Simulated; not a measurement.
# Bi4Sm2Au2, a composed functional: a self-consistent calculation at fixed positions

Program: an electronic-structure code (development build), plane waves with its own PAW datasets. The cell matches entry 1561802 of the Crystallography Open Database, at 1.009 times its volume per atom.

## Input

Lengths are in Å, energies in eV and positions fractional. Keys for the starting density, mixing and convergence are left out.

```yaml
crystal:
  lattice:
    - [4.612994, 0.0, 0.0]
    - [0.0, 4.612994, 0.0]
    - [0.0, 0.0, 9.776659]
  atoms:
    - { symbol: Bi, position: [0.25, 0.25, 0.8153] }
    - { symbol: Bi, position: [0.75, 0.75, 0.1847] }
    - { symbol: Sm, position: [0.75, 0.75, 0.7635] }
    - { symbol: Sm, position: [0.25, 0.25, 0.2365] }
    - { symbol: Bi, position: [0.75, 0.25, 0.5] }
    - { symbol: Bi, position: [0.25, 0.75, 0.5] }
    - { symbol: Au, position: [0.75, 0.25, 0.0] }
    - { symbol: Au, position: [0.25, 0.75, 0.0] }
kpoints:
  mp_grid: { grid: [4, 4, 2], shift: [0.0, 0.0, 0.0] }
magnetization:
  spin_polarized: false
scf:
  occupations: { method: fermi_dirac, width: 0.1296 }
  lower_state_search: "off"
hamiltonian:
  pseudopotentials: { kind: paw }
  xc: { exchange: { rpw86: 0.66, pbe: 0.34 }, correlation: pbe }
basis:
  ecutwfc: 420
```

## Result

- Free energy: -92781.9187 eV per cell, -11597.7398 eV per atom (its zero depends on the PAW datasets)
- Energy extrapolated to zero smearing: -92780.8358 eV per cell
- Valence electrons: 130
- k-points at the start of the run: 12
- Spin: not polarised

Electrons near each atom are the smooth valence density's integral over a sphere (radii in Å: Bi 1.40, Sm 1.40, Au 1.40). The spheres may overlap, only waves up to 11 Å⁻¹ are summed, and the values aren't ionic charges.

| Atom | Electrons |
|---|---|
| Bi 1 | 12.94 |
| Bi 2 | 12.94 |
| Sm 3 | 13.71 |
| Sm 4 | 13.71 |
| Bi 5 | 12.88 |
| Bi 6 | 12.88 |
| Au 7 | 17.89 |
| Au 8 | 17.89 |

Long-wave Fourier components of the smooth valence density, as its integral over the cell times exp(-iG·r), in electrons:

| h k l | d, Å | Re | Im |
|---|---|---|---|
| 0 0 1 | 9.777 | 21.9 | 0.00 |
| 0 0 2 | 4.888 | 14.6 | 0.00 |
| 0 1 1 | 4.172 | -3.11 | 0.00 |
| 0 1 -1 | 4.172 | 3.11 | 0.00 |
| 1 0 1 | 4.172 | -3.11 | 0.00 |
| 1 0 -1 | 4.172 | 3.11 | 0.00 |
| 0 1 2 | 3.355 | 9.66 | 0.00 |
| 0 1 -2 | 3.355 | -9.66 | 0.00 |
| 1 0 2 | 3.355 | 9.66 | 0.00 |
| 1 0 -2 | 3.355 | -9.66 | 0.00 |
| 1 1 0 | 3.262 | 6.57 | 0.00 |
| 1 -1 0 | 3.262 | -6.57 | 0.00 |
| 0 0 3 | 3.259 | -13.0 | 0.00 |
| 1 1 1 | 3.094 | -0.23 | 0.00 |

This state isn't known to be the ground state.
